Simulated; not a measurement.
# Ga2Mo6, r2SCAN: a self-consistent calculation at fixed positions

Program: an electronic-structure code (development build), plane waves with its own PAW datasets. The cell is a known structure type with other elements put in, at an estimated volume. It was generated, and needn't be a real material.

## Input

Lengths are in Å, energies in eV and positions fractional. Keys for the starting density, mixing and convergence are left out.

```yaml
crystal:
  lattice:
    - [5.92279518, 0.0, 0.0]
    - [-2.9613981, 5.12929308, 0.0]
    - [0.0, 0.0, 4.78093971]
  atoms:
    - { symbol: Ga, position: [0.3333, 0.6667, 0.25] }
    - { symbol: Ga, position: [0.6666, 0.3333, 0.75] }
    - { symbol: Mo, position: [0.833, 0.666, 0.25] }
    - { symbol: Mo, position: [0.167, 0.833, 0.75] }
    - { symbol: Mo, position: [0.334, 0.167, 0.25] }
    - { symbol: Mo, position: [0.167, 0.334, 0.75] }
    - { symbol: Mo, position: [0.833, 0.167, 0.25] }
    - { symbol: Mo, position: [0.666, 0.833, 0.75] }
kpoints:
  mp_grid: { grid: [4, 4, 4], shift: [0.0, 0.0, 0.5] }
magnetization:
  spin_polarized: false
scf:
  occupations: { method: gaussian, width: 0.0123 }
  lower_state_search: "off"
hamiltonian:
  pseudopotentials: { kind: paw }
  xc: r2scan
basis:
  ecutwfc: 500
```

## Result

- Free energy: -37383.3902 eV per cell, -4672.9238 eV per atom (its zero depends on the PAW datasets)
- Energy extrapolated to zero smearing: -37383.3885 eV per cell
- Valence electrons: 110
- k-points at the start of the run: 14
- Spin: not polarised

Electrons near each atom are the smooth valence density's integral over a sphere (radii in Å: Ga 1.40, Mo 1.40). The spheres may overlap, only waves up to 11 Å⁻¹ are summed, and the values aren't ionic charges.

| Atom | Electrons |
|---|---|
| Ga 1 | 12.14 |
| Ga 2 | 12.14 |
| Mo 3 | 12.40 |
| Mo 4 | 12.40 |
| Mo 5 | 12.40 |
| Mo 6 | 12.40 |
| Mo 7 | 12.40 |
| Mo 8 | 12.40 |

Long-wave Fourier components of the smooth valence density, as its integral over the cell times exp(-iG·r), in electrons:

| h k l | d, Å | Re | Im |
|---|---|---|---|
| 0 1 0 | 5.129 | -0.12 | 0.00 |
| 1 0 0 | 5.129 | -0.13 | 0.00 |
| 1 -1 0 | 5.129 | -0.13 | 0.00 |
| 0 1 1 | 3.497 | 1.62 | 0.00 |
| 0 1 -1 | 3.497 | -1.62 | 0.00 |
| 1 0 1 | 3.497 | -1.61 | -0.01 |
| 1 0 -1 | 3.497 | 1.61 | 0.01 |
| 1 -1 1 | 3.497 | 1.61 | 0.01 |
| 1 -1 -1 | 3.497 | -1.61 | -0.01 |
| 1 -2 0 | 2.961 | 3.04 | 0.01 |
| 1 1 0 | 2.961 | 3.04 | 0.01 |
| 2 -1 0 | 2.961 | 3.04 | 0.01 |
| 0 2 0 | 2.565 | -27.4 | 0.00 |
| 2 0 0 | 2.565 | -27.4 | -0.01 |

This state isn't known to be the ground state.
